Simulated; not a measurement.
# K2ClC2O6, a composed functional: a self-consistent calculation at fixed positions

Program: an electronic-structure code (development build), plane waves with its own PAW datasets. The cell is a known structure type with other elements put in, at an estimated volume, with no exact symmetry. It was generated, and needn't be a real material.

## Input

Lengths are in Å, energies in eV and positions fractional. Keys for the starting density, mixing and convergence are left out.

```yaml
crystal:
  lattice:
    - [2.75521401, 4.8507355, -0.058796]
    - [-2.76493405, 4.85634698, -0.02642746]
    - [-0.03315679, -3.29101764, 6.2210492]
  atoms:
    - { symbol: K, position: [0.210651, 0.20623, 0.626316] }
    - { symbol: K, position: [0.793401, 0.789659, 0.370507] }
    - { symbol: Cl, position: [0.006478, 0.992883, 0.998875] }
    - { symbol: C, position: [0.58351, 0.590204, 0.76197] }
    - { symbol: C, position: [0.416296, 0.407681, 0.235494] }
    - { symbol: O, position: [0.723903, 0.317396, 0.766346] }
    - { symbol: O, position: [0.720768, 0.729146, 0.760278] }
    - { symbol: O, position: [0.306539, 0.725338, 0.763961] }
    - { symbol: O, position: [0.271604, 0.694072, 0.238097] }
    - { symbol: O, position: [0.693809, 0.272953, 0.238398] }
    - { symbol: O, position: [0.273669, 0.276661, 0.239615] }
kpoints:
  mp_grid: { grid: [4, 4, 3], shift: [0.5, 0.5, 0.5] }
magnetization:
  spin_polarized: false
scf:
  occupations: { method: fermi_dirac, width: 0.1317 }
  lower_state_search: "off"
hamiltonian:
  pseudopotentials: { kind: paw }
  xc: { exchange: { b88: 0.52, slater: 0.48 }, correlation: lyp }
basis:
  ecutwfc: 420
```

## Result

- Free energy: -7921.3545 eV per cell, -720.1231 eV per atom (its zero depends on the PAW datasets)
- Energy extrapolated to zero smearing: -7921.1883 eV per cell
- Valence electrons: 69
- k-points at the start of the run: 24
- Spin: not polarised

Electrons near each atom are the smooth valence density's integral over a sphere (radii in Å: K 1.40, Cl 1.28, C 1.06, O 0.95). The spheres may overlap, only waves up to 11 Å⁻¹ are summed, and the values aren't ionic charges.

| Atom | Electrons |
|---|---|
| K 1 | 7.82 |
| K 2 | 7.82 |
| Cl 3 | 5.81 |
| C 4 | 5.44 |
| C 5 | 5.29 |
| O 6 | 5.79 |
| O 7 | 5.75 |
| O 8 | 5.77 |
| O 9 | 5.71 |
| O 10 | 5.78 |
| O 11 | 5.75 |

Long-wave Fourier components of the smooth valence density, as its integral over the cell times exp(-iG·r), in electrons:

| h k l | d, Å | Re | Im |
|---|---|---|---|
| 0 0 1 | 6.192 | -1.45 | -0.08 |
| 1 1 -1 | 4.716 | -3.35 | -0.04 |
| 0 1 0 | 4.651 | -3.42 | 0.40 |
| 1 0 0 | 4.620 | -3.44 | -0.28 |
| 1 0 -1 | 4.293 | 6.10 | 0.42 |
| 1 1 0 | 4.270 | 6.53 | -0.14 |
| 0 1 -1 | 4.263 | 6.45 | 0.29 |
| 1 1 -2 | 3.385 | -3.26 | -0.39 |
| 0 1 1 | 3.341 | -3.62 | 0.04 |
| 1 0 1 | 3.304 | -3.22 | -0.40 |
| 0 0 2 | 3.096 | -28.0 | 0.35 |
| 1 0 -2 | 2.964 | 23.5 | -0.37 |
| 0 1 -2 | 2.936 | 23.1 | 0.00 |
| 1 1 1 | 2.925 | 23.6 | 0.09 |

This state isn't known to be the ground state.
